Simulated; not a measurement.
# Gd4Sn2S10F, PBE: a self-consistent calculation at fixed positions

Program: an electronic-structure code (development build), plane waves with its own PAW datasets. The cell is a crystal's, with a point defect. It was generated, and needn't be a real material.

## Input

Lengths are in Å, energies in eV and positions fractional. Keys for the starting density, mixing and convergence are left out.

```yaml
crystal:
  lattice:
    - [7.7761, 0.000589, 0.043971]
    - [0.00086, 11.767577, -0.28325]
    - [0.021731, -0.095881, 3.853611]
  atoms:
    - { symbol: Gd, position: [0.457737, 0.163797, 0.479446] }
    - { symbol: Gd, position: [0.533035, 0.825542, 0.525894] }
    - { symbol: Gd, position: [0.973899, 0.32978, 0.470843] }
    - { symbol: Gd, position: [0.028569, 0.666743, 0.529172] }
    - { symbol: Sn, position: [0.994179, 0.991771, 0.009188] }
    - { symbol: Sn, position: [0.505084, 0.489761, 0.986035] }
    - { symbol: S, position: [0.842301, 0.094856, 0.478607] }
    - { symbol: S, position: [0.18499, 0.914408, 0.507085] }
    - { symbol: S, position: [0.354059, 0.412795, 0.490935] }
    - { symbol: S, position: [0.652969, 0.585862, 0.508707] }
    - { symbol: S, position: [0.160468, 0.202131, 0.990579] }
    - { symbol: S, position: [0.814956, 0.792732, 0.9809] }
    - { symbol: S, position: [0.669763, 0.297919, 0.03166] }
    - { symbol: S, position: [0.332559, 0.697731, 0.973789] }
    - { symbol: S, position: [0.484323, 0.981601, 0.989457] }
    - { symbol: S, position: [0.003753, 0.499565, 0.989538] }
    - { symbol: F, position: [0.776475, 0.495541, 0.056934] }
kpoints:
  mp_grid: { grid: [3, 2, 5], shift: [0.0, 0.0, 0.5] }
magnetization:
  spin_polarized: false
scf:
  occupations: { method: methfessel_paxton, width: 0.0201 }
  lower_state_search: "off"
hamiltonian:
  pseudopotentials: { kind: paw }
  xc: pbe
basis:
  ecutwfc: 420
```

## Result

- Free energy: -59192.9689 eV per cell, -3481.9393 eV per atom (its zero depends on the PAW datasets)
- Energy extrapolated to zero smearing: -59192.9695 eV per cell
- Valence electrons: 167
- k-points at the start of the run: 16
- Spin: not polarised

Electrons near each atom are the smooth valence density's integral over a sphere (radii in Å: Gd 1.40, Sn 1.40, S 1.32, F 0.96). The spheres may overlap, only waves up to 11 Å⁻¹ are summed, and the values aren't ionic charges.

| Atom | Electrons |
|---|---|
| Gd 1 | 15.70 |
| Gd 2 | 15.84 |
| Gd 3 | 15.80 |
| Gd 4 | 15.78 |
| Sn 5 | 12.16 |
| Sn 6 | 12.41 |
| S 7 | 5.32 |
| S 8 | 5.28 |
| S 9 | 5.42 |
| S 10 | 5.42 |
| S 11 | 5.31 |
| S 12 | 5.31 |
| S 13 | 5.33 |
| S 14 | 5.28 |
| S 15 | 5.37 |
| S 16 | 5.58 |
| F 17 | 6.80 |

Long-wave Fourier components of the smooth valence density, as its integral over the cell times exp(-iG·r), in electrons:

| h k l | d, Å | Re | Im |
|---|---|---|---|
| 0 1 0 | 11.757 | -7.44 | 0.35 |
| 1 0 0 | 7.776 | -0.06 | 5.78 |
| 1 1 0 | 6.487 | -5.86 | -9.09 |
| 1 -1 0 | 6.484 | -3.64 | -6.55 |
| 0 2 0 | 5.878 | 0.13 | 2.09 |
| 1 2 0 | 4.691 | -5.07 | 3.61 |
| 1 -2 0 | 4.688 | 5.86 | 7.29 |
| 0 3 0 | 3.919 | -5.82 | -1.17 |
| 2 0 0 | 3.888 | 53.1 | 3.59 |
| 0 0 1 | 3.850 | -17.5 | -0.64 |
| 0 1 -1 | 3.713 | 3.78 | -0.56 |
| 2 1 0 | 3.692 | 15.3 | 1.26 |
| 2 -1 0 | 3.691 | -8.56 | 1.72 |
| 0 1 1 | 3.607 | -14.1 | 0.70 |

This state isn't known to be the ground state.
